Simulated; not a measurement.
# Y6As2C6, a composed functional: a self-consistent calculation at fixed positions

Program: an electronic-structure code (development build), plane waves with its own PAW datasets. The cell is a slab in vacuum. It was generated, and needn't be a real material.

## Input

Lengths are in Å, energies in eV and positions fractional. Keys for the starting density, mixing and convergence are left out.

```yaml
crystal:
  lattice:
    - [3.680991, 0.0, 0.0]
    - [0.162069, 7.045139, 0.0]
    - [0.0, 0.0, 25.7324422]
  atoms:
    - { symbol: "Y", position: [0.541617, 0.471104, 0.41677103] }
    - { symbol: "Y", position: [0.523608, 0.008683, 0.41570666] }
    - { symbol: "Y", position: [0.605079, 0.949462, 0.66718792] }
    - { symbol: "Y", position: [0.599338, 0.473592, 0.66967768] }
    - { symbol: "Y", position: [0.078298, 0.222396, 0.51976906] }
    - { symbol: "Y", position: [0.126564, 0.731569, 0.55431521] }
    - { symbol: As, position: [0.01837, 0.259183, 0.33407702] }
    - { symbol: As, position: [0.987451, 0.76436, 0.33032232] }
    - { symbol: C, position: [0.631057, 0.459356, 0.56604684] }
    - { symbol: C, position: [0.577511, 0.985643, 0.56761815] }
    - { symbol: C, position: [0.629822, 0.962298, 0.51746672] }
    - { symbol: C, position: [0.524567, 0.470124, 0.5113834] }
    - { symbol: C, position: [0.029216, 0.220917, 0.42078578] }
    - { symbol: C, position: [0.1095, 0.718618, 0.66498794] }
kpoints:
  mp_grid: { grid: [5, 3, 1], shift: [0.5, 0.0, 0.0] }
magnetization:
  spin_polarized: false
scf:
  occupations: { method: fermi_dirac, width: 0.0166 }
  lower_state_search: "off"
hamiltonian:
  pseudopotentials: { kind: paw }
  xc: { exchange: r2scan, correlation: pbesol }
efield:
  axis: 3
  dipole_correction: true
basis:
  ecutwfc: 500
```

## Result

- Free energy: -34456.8369 eV per cell, -2461.2026 eV per atom (its zero depends on the PAW datasets)
- Energy extrapolated to zero smearing: -34456.8321 eV per cell
- Valence electrons: 120
- k-points at the start of the run: 8
- Spin: not polarised

Electrons near each atom are the smooth valence density's integral over a sphere (radii in Å: Y 1.40, As 1.40, C 1.06). The spheres may overlap, only waves up to 11 Å⁻¹ are summed, and the values aren't ionic charges.

| Atom | Electrons |
|---|---|
| Y 1 | 8.83 |
| Y 2 | 8.88 |
| Y 3 | 8.81 |
| Y 4 | 8.75 |
| Y 5 | 8.88 |
| Y 6 | 8.81 |
| As 7 | 13.74 |
| As 8 | 13.64 |
| C 9 | 3.87 |
| C 10 | 4.20 |
| C 11 | 4.23 |
| C 12 | 3.98 |
| C 13 | 3.74 |
| C 14 | 3.59 |

Long-wave Fourier components of the smooth valence density, as its integral over the cell times exp(-iG·r), in electrons:

| h k l | d, Å | Re | Im |
|---|---|---|---|
| 0 0 1 | 25.732 | -85.8 | -7.47 |
| 0 0 2 | 12.866 | 15.8 | 8.81 |
| 0 0 3 | 8.578 | 27.8 | -2.01 |
| 0 1 0 | 7.045 | 0.79 | -1.05 |
| 0 1 1 | 6.795 | -9.78 | 1.77 |
| 0 1 -1 | 6.795 | 7.67 | 5.35 |
| 0 0 4 | 6.433 | -18.2 | -8.72 |
| 0 1 2 | 6.179 | 14.0 | -6.17 |
| 0 1 -2 | 6.179 | -11.2 | -9.74 |
| 0 1 3 | 5.444 | -11.4 | 8.43 |
| 0 1 -3 | 5.444 | 9.25 | 8.83 |
| 0 0 5 | 5.146 | -15.2 | 16.2 |
| 0 1 4 | 4.751 | 5.05 | -5.32 |
| 0 1 -4 | 4.751 | -4.83 | -3.12 |

This state isn't known to be the ground state.
